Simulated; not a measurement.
# Pr2Si4Fe4, PBE: a self-consistent calculation at fixed positions

Program: an electronic-structure code (development build), plane waves with its own PAW datasets. The cell is a slab in vacuum. It was generated, and needn't be a real material.

## Input

Lengths are in Å, energies in eV and positions fractional. Keys for the starting density, mixing and convergence are left out.

```yaml
crystal:
  lattice:
    - [5.70845, 0.0, 0.0]
    - [1.389758, -3.743362, 0.0]
    - [0.0, 0.0, 18.40035]
  atoms:
    - { symbol: Pr, position: [0.229228, 0.89274, 0.176774] }
    - { symbol: Pr, position: [0.508286, 0.774856, 0.377749] }
    - { symbol: Si, position: [0.338961, 0.33362, 0.048177] }
    - { symbol: Si, position: [0.620348, 0.186426, 0.249204] }
    - { symbol: Si, position: [0.878756, 0.574169, 0.102854] }
    - { symbol: Si, position: [0.14699, 0.447292, 0.29999] }
    - { symbol: Fe, position: [0.660379, 0.170547, 0.123054] }
    - { symbol: Fe, position: [0.937304, 0.050966, 0.326081] }
    - { symbol: Fe, position: [0.547768, 0.70843, 0.024419] }
    - { symbol: Fe, position: [0.820403, 0.609726, 0.22555] }
kpoints:
  mp_grid: { grid: [4, 5, 1], shift: [0.5, 0.0, 0.0] }
magnetization:
  spin_polarized: false
scf:
  occupations: { method: fermi_dirac }
  lower_state_search: "off"
hamiltonian:
  pseudopotentials: { kind: paw }
  xc: pbe
basis:
  ecutwfc: 420
```

## Result

- Free energy: -34333.3318 eV per cell, -3433.3332 eV per atom (its zero depends on the PAW datasets)
- Energy extrapolated to zero smearing: -34332.7755 eV per cell
- Valence electrons: 106
- k-points at the start of the run: 10
- Spin: not polarised

Electrons near each atom are the smooth valence density's integral over a sphere (radii in Å: Pr 1.40, Si 1.40, Fe 1.40). The spheres may overlap, only waves up to 11 Å⁻¹ are summed, and the values aren't ionic charges.

| Atom | Electrons |
|---|---|
| Pr 1 | 10.44 |
| Pr 2 | 10.40 |
| Si 3 | 3.55 |
| Si 4 | 3.84 |
| Si 5 | 3.70 |
| Si 6 | 3.66 |
| Fe 7 | 16.05 |
| Fe 8 | 15.85 |
| Fe 9 | 15.63 |
| Fe 10 | 16.18 |

Long-wave Fourier components of the smooth valence density, as its integral over the cell times exp(-iG·r), in electrons:

| h k l | d, Å | Re | Im |
|---|---|---|---|
| 0 0 1 | 18.400 | 24.3 | -74.4 |
| 0 0 2 | 9.200 | -17.9 | -13.1 |
| 0 0 3 | 6.133 | 11.2 | -8.17 |
| 1 0 0 | 5.351 | -9.82 | 24.9 |
| 1 0 1 | 5.139 | 1.72 | 2.42 |
| 1 0 -1 | 5.139 | -35.7 | 12.8 |
| 1 0 2 | 4.626 | -19.8 | 3.54 |
| 1 0 -2 | 4.626 | -33.0 | -17.2 |
| 0 0 4 | 4.600 | -5.20 | -10.5 |
| 1 0 3 | 4.032 | -3.58 | 22.9 |
| 1 0 -3 | 4.032 | -3.35 | -21.6 |
| 0 1 0 | 3.743 | 8.56 | 13.9 |
| 1 1 0 | 3.739 | 7.38 | -14.4 |
| 0 0 5 | 3.680 | 7.28 | 5.90 |

This state isn't known to be the ground state.
